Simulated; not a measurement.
# V2Te2, PBE +U: a self-consistent calculation at fixed positions

Program: an electronic-structure code (development build), plane waves with its own PAW datasets. The cell is a known structure type with other elements put in, at an estimated volume. It was generated, and needn't be a real material.

## Input

Lengths are in Å, energies in eV and positions fractional. Keys for the starting density, mixing and convergence are left out.

```yaml
crystal:
  lattice:
    - [5.74086279, 2.8704314, 2.8704314]
    - [2.8704314, 5.74086279, 2.8704314]
    - [2.8704314, 2.8704314, 5.74086279]
  atoms:
    - { symbol: V, position: [0.0, 0.0, 0.0], spin: -0.33 }
    - { symbol: V, position: [0.5, 0.5, 0.5], spin: 0.33 }
    - { symbol: Te, position: [0.25, 0.25, 0.25] }
    - { symbol: Te, position: [0.75, 0.75, 0.75] }
kpoints:
  mp_grid: { grid: [5, 5, 5], shift: [0.5, 0.5, 0.5] }
magnetization:
  spin_polarized: true
scf:
  occupations: { method: fermi_dirac }
hamiltonian:
  pseudopotentials: { kind: paw }
  xc: pbe
  hubbard:
    projectors: all-electron-ortho-atomic
    sites: [{ species: V, l: d, u_eff: 3.88 }]
basis:
  ecutwfc: 420
```

## Result

- Free energy: -19781.7374 eV per cell, -4945.4343 eV per atom (its zero depends on the PAW datasets)
- Valence electrons: 58
- Spin: collinear
- Total spin moment of the cell: about 0.0 μB

Electrons near each atom are the smooth valence density's integral over a sphere (radii in Å: V 1.40, Te 1.40). The spheres may overlap, only waves up to 11 Å⁻¹ are summed, and the values aren't ionic charges. The spin moments are the program's own, from other spheres that don't overlap.

| Atom | Electrons | Spin moment, μB |
|---|---|---|
| V 1 | 11.81 | -2.78 |
| V 2 | 11.81 | 2.78 |
| Te 3 | 14.32 | 0.00 |
| Te 4 | 14.32 | 0.00 |

Long-wave Fourier components of the smooth valence density, as the integral over the cell of the density times exp(-iG·r), in electrons:

| h k l | d, Å | Re | Im |
|---|---|---|---|
| 2 2 2 | 3.314 | -2.68 | 0.00 |
| 0 1 1 | 3.314 | -2.71 | 0.00 |
| 1 0 1 | 3.314 | -2.71 | 0.00 |
| 1 1 0 | 3.314 | -2.71 | 0.00 |
| 1 1 2 | 2.870 | 34.2 | 0.00 |
| 1 2 1 | 2.870 | 34.2 | 0.00 |
| 2 1 1 | 2.870 | 34.2 | 0.00 |
| 3 3 2 | 2.030 | 24.0 | 0.00 |
| 2 3 3 | 2.030 | 24.0 | 0.00 |
| 3 2 3 | 2.030 | 24.0 | 0.00 |
| 0 1 -1 | 2.030 | 24.0 | 0.00 |
| 1 0 -1 | 2.030 | 24.0 | 0.00 |
| 1 -1 0 | 2.030 | 24.0 | 0.00 |
| 3 3 4 | 1.731 | 0.04 | 0.00 |

This state isn't known to be the ground state.
